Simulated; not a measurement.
# As2Na6, a composed functional: a self-consistent calculation at fixed positions

Program: an electronic-structure code (development build), plane waves with its own PAW datasets. The cell matches entry 1010293 of the Crystallography Open Database, at 0.999 times its volume per atom.

## Input

Lengths are in Å, energies in eV and positions fractional. Keys for the starting density, mixing and convergence are left out.

```yaml
crystal:
  lattice:
    - [5.08614118, 0.0, 0.0]
    - [-2.54307059, 4.40473022, 0.0]
    - [0.0, 0.0, 8.97871858]
  atoms:
    - { symbol: As, position: [0.3333, 0.6667, 0.25] }
    - { symbol: As, position: [0.6666, 0.3333, 0.75] }
    - { symbol: Na, position: [0.0, 0.0, 0.25] }
    - { symbol: Na, position: [0.0, 0.0, 0.75] }
    - { symbol: Na, position: [0.3333, 0.6667, 0.583] }
    - { symbol: Na, position: [0.6666, 0.3333, 0.083] }
    - { symbol: Na, position: [0.3333, 0.6667, 0.917] }
    - { symbol: Na, position: [0.6667, 0.3334, 0.417] }
kpoints:
  mp_grid: { grid: [4, 4, 2], shift: [0.0, 0.0, 0.5] }
magnetization:
  spin_polarized: false
scf:
  occupations: { method: fermi_dirac }
  lower_state_search: "off"
hamiltonian:
  pseudopotentials: { kind: paw }
  xc: { exchange: r2scan, correlation: pbesol }
basis:
  ecutwfc: 500
```

## Result

- Free energy: -18687.9884 eV per cell, -2335.9985 eV per atom (its zero depends on the PAW datasets)
- Energy extrapolated to zero smearing: -18687.9883 eV per cell
- Valence electrons: 84
- k-points at the start of the run: 16
- Spin: not polarised

Electrons near each atom are the smooth valence density's integral over a sphere (radii in Å: As 1.40, Na 1.40). The spheres may overlap, only waves up to 11 Å⁻¹ are summed, and the values aren't ionic charges.

| Atom | Electrons |
|---|---|
| As 1 | 14.02 |
| As 2 | 14.02 |
| Na 3 | 8.30 |
| Na 4 | 8.30 |
| Na 5 | 8.25 |
| Na 6 | 8.25 |
| Na 7 | 8.25 |
| Na 8 | 8.25 |

Long-wave Fourier components of the smooth valence density, as its integral over the cell times exp(-iG·r), in electrons:

| h k l | d, Å | Re | Im |
|---|---|---|---|
| 0 0 2 | 4.489 | -25.3 | 0.00 |
| 0 1 0 | 4.405 | -12.6 | 0.00 |
| 1 0 0 | 4.405 | -12.6 | -0.01 |
| 1 -1 0 | 4.405 | -12.6 | -0.01 |
| 0 1 1 | 3.954 | 8.08 | 0.00 |
| 0 1 -1 | 3.954 | -8.07 | 0.00 |
| 1 0 1 | 3.954 | -8.07 | -0.01 |
| 1 0 -1 | 3.954 | 8.06 | 0.00 |
| 1 -1 1 | 3.954 | 8.07 | 0.00 |
| 1 -1 -1 | 3.954 | -8.07 | 0.00 |
| 0 1 2 | 3.144 | -10.1 | 0.00 |
| 0 1 -2 | 3.144 | -10.1 | 0.00 |
| 1 0 2 | 3.144 | -10.1 | 0.01 |
| 1 0 -2 | 3.144 | -10.1 | 0.00 |

This state isn't known to be the ground state.
